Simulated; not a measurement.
# Co2La2Se2O2, a composed functional: a self-consistent calculation at fixed positions

Program: an electronic-structure code (development build), plane waves with its own PAW datasets. The cell is a known structure type with other elements put in, at an estimated volume. It was generated, and needn't be a real material.

## Input

Lengths are in Å, energies in eV and positions fractional. Keys for the starting density, mixing and convergence are left out.

```yaml
crystal:
  lattice:
    - [4.02143634, 0.0, 0.0]
    - [0.0, 4.02143634, 0.0]
    - [0.0, 0.0, 8.69868295]
  atoms:
    - { symbol: Co, position: [0.25, 0.75, 0.5] }
    - { symbol: Co, position: [0.75, 0.25, 0.5] }
    - { symbol: La, position: [0.25, 0.25, 0.1398] }
    - { symbol: La, position: [0.75, 0.75, 0.8602] }
    - { symbol: Se, position: [0.25, 0.25, 0.6698] }
    - { symbol: Se, position: [0.75, 0.75, 0.3302] }
    - { symbol: O, position: [0.25, 0.75, 0.0] }
    - { symbol: O, position: [0.75, 0.25, 0.0] }
kpoints:
  mp_grid: { grid: [5, 5, 2], shift: [0.0, 0.0, 0.0] }
magnetization:
  spin_polarized: false
scf:
  occupations: { method: gaussian, width: 0.0199 }
  lower_state_search: "off"
hamiltonian:
  pseudopotentials: { kind: paw }
  xc: { exchange: b88, correlation: pbe }
basis:
  ecutwfc: 420
```

## Result

- Free energy: -34923.9460 eV per cell, -4365.4932 eV per atom (its zero depends on the PAW datasets)
- Energy extrapolated to zero smearing: -34923.9444 eV per cell
- Valence electrons: 100
- k-points at the start of the run: 12
- Spin: not polarised

Electrons near each atom are the smooth valence density's integral over a sphere (radii in Å: Co 1.39, La 1.40, Se 1.40, O 0.95). The spheres may overlap, only waves up to 11 Å⁻¹ are summed, and the values aren't ionic charges.

| Atom | Electrons |
|---|---|
| Co 1 | 16.47 |
| Co 2 | 16.47 |
| La 3 | 8.36 |
| La 4 | 8.36 |
| Se 5 | 15.15 |
| Se 6 | 15.15 |
| O 7 | 5.74 |
| O 8 | 5.74 |

Long-wave Fourier components of the smooth valence density, as its integral over the cell times exp(-iG·r), in electrons:

| h k l | d, Å | Re | Im |
|---|---|---|---|
| 0 0 1 | 8.699 | -23.4 | 0.00 |
| 0 0 2 | 4.349 | 23.5 | 0.00 |
| 0 1 1 | 3.650 | 13.0 | 0.00 |
| 0 1 -1 | 3.650 | -13.0 | 0.00 |
| 1 0 1 | 3.650 | 13.0 | 0.00 |
| 1 0 -1 | 3.650 | -13.0 | 0.00 |
| 0 1 2 | 2.953 | -25.9 | 0.00 |
| 0 1 -2 | 2.953 | 25.9 | 0.00 |
| 1 0 2 | 2.953 | -25.9 | 0.00 |
| 1 0 -2 | 2.953 | 25.9 | 0.00 |
| 0 0 3 | 2.900 | -1.27 | 0.00 |
| 1 1 0 | 2.844 | 4.92 | 0.00 |
| 1 -1 0 | 2.844 | -4.92 | 0.00 |
| 1 1 1 | 2.703 | -9.85 | 0.00 |

This state isn't known to be the ground state.
